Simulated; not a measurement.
# DySi2, a composed functional: a self-consistent calculation at fixed positions

Program: an electronic-structure code (development build), plane waves with its own PAW datasets. The cell is a known structure type with other elements put in, at an estimated volume. It was generated, and needn't be a real material.

## Input

Lengths are in Å, energies in eV and positions fractional. Keys for the starting density, mixing and convergence are left out.

```yaml
crystal:
  lattice:
    - [1.897462, 3.286499, 0.0]
    - [-1.897462, 3.286499, 0.0]
    - [0.0, 0.0, 4.432029]
  atoms:
    - { symbol: Dy, position: [0.0, 0.0, 0.0] }
    - { symbol: Si, position: [0.3333, 0.3334, 0.5] }
    - { symbol: Si, position: [0.6666, 0.6667, 0.5] }
kpoints:
  mp_grid: { grid: [3, 3, 2], shift: [0, 0, 0] }
magnetization:
  spin_polarized: false
scf:
  occupations: { method: fermi_dirac }
hamiltonian:
  pseudopotentials: { kind: paw }
  xc:
    exchange: pbe
    correlation: pbe
    exx: { coeff: 0.12, omega: 0.143 }
basis:
  ecutwfc: 420
```

## Result

The hybrid ran on the mesh above. Its free energy and density were then corrected to a 6×6×4 mesh, by adding the change that a PBE run showed between the two meshes.

- Free energy: -11873.9261 eV per cell, -3957.9754 eV per atom (its zero depends on the PAW datasets)
- Valence electrons: 28
- k-points at the start of the run: 8
- Spin: not polarised

Electrons near each atom are the smooth valence density's integral over a sphere (radii in Å: Dy 1.40, Si 1.40). The spheres may overlap, only waves up to 11 Å⁻¹ are summed, and the values aren't ionic charges.

| Atom | Electrons |
|---|---|
| Dy 1 | 17.98 |
| Si 2 | 3.95 |
| Si 3 | 3.95 |

Long-wave Fourier components of the smooth valence density, as the integral over the cell of the density times exp(-iG·r), in electrons:

| h k l | d, Å | Re | Im |
|---|---|---|---|
| 0 0 1 | 4.432 | 11.2 | 0.00 |
| 0 1 0 | 3.287 | 12.1 | 0.00 |
| 1 0 0 | 3.287 | 12.1 | 0.00 |
| 1 1 0 | 3.287 | 12.1 | 0.00 |
| 0 1 1 | 2.640 | 12.2 | 0.00 |
| 0 1 -1 | 2.640 | 12.2 | 0.00 |
| 1 0 1 | 2.640 | 12.2 | 0.00 |
| 1 0 -1 | 2.640 | 12.2 | 0.00 |
| 1 1 1 | 2.640 | 12.2 | 0.00 |
| 1 1 -1 | 2.640 | 12.2 | 0.00 |
| 0 0 2 | 2.216 | 10.1 | 0.00 |
| 1 -1 0 | 1.897 | 7.96 | 0.00 |
| 1 2 0 | 1.897 | 7.96 | 0.00 |
| 2 1 0 | 1.897 | 7.96 | 0.00 |

A later search on this cell and these settings reached a state 144 meV per atom lower, so the state above isn't the ground state. Spin polarisation was switched off, and a magnetic state may lie much lower.
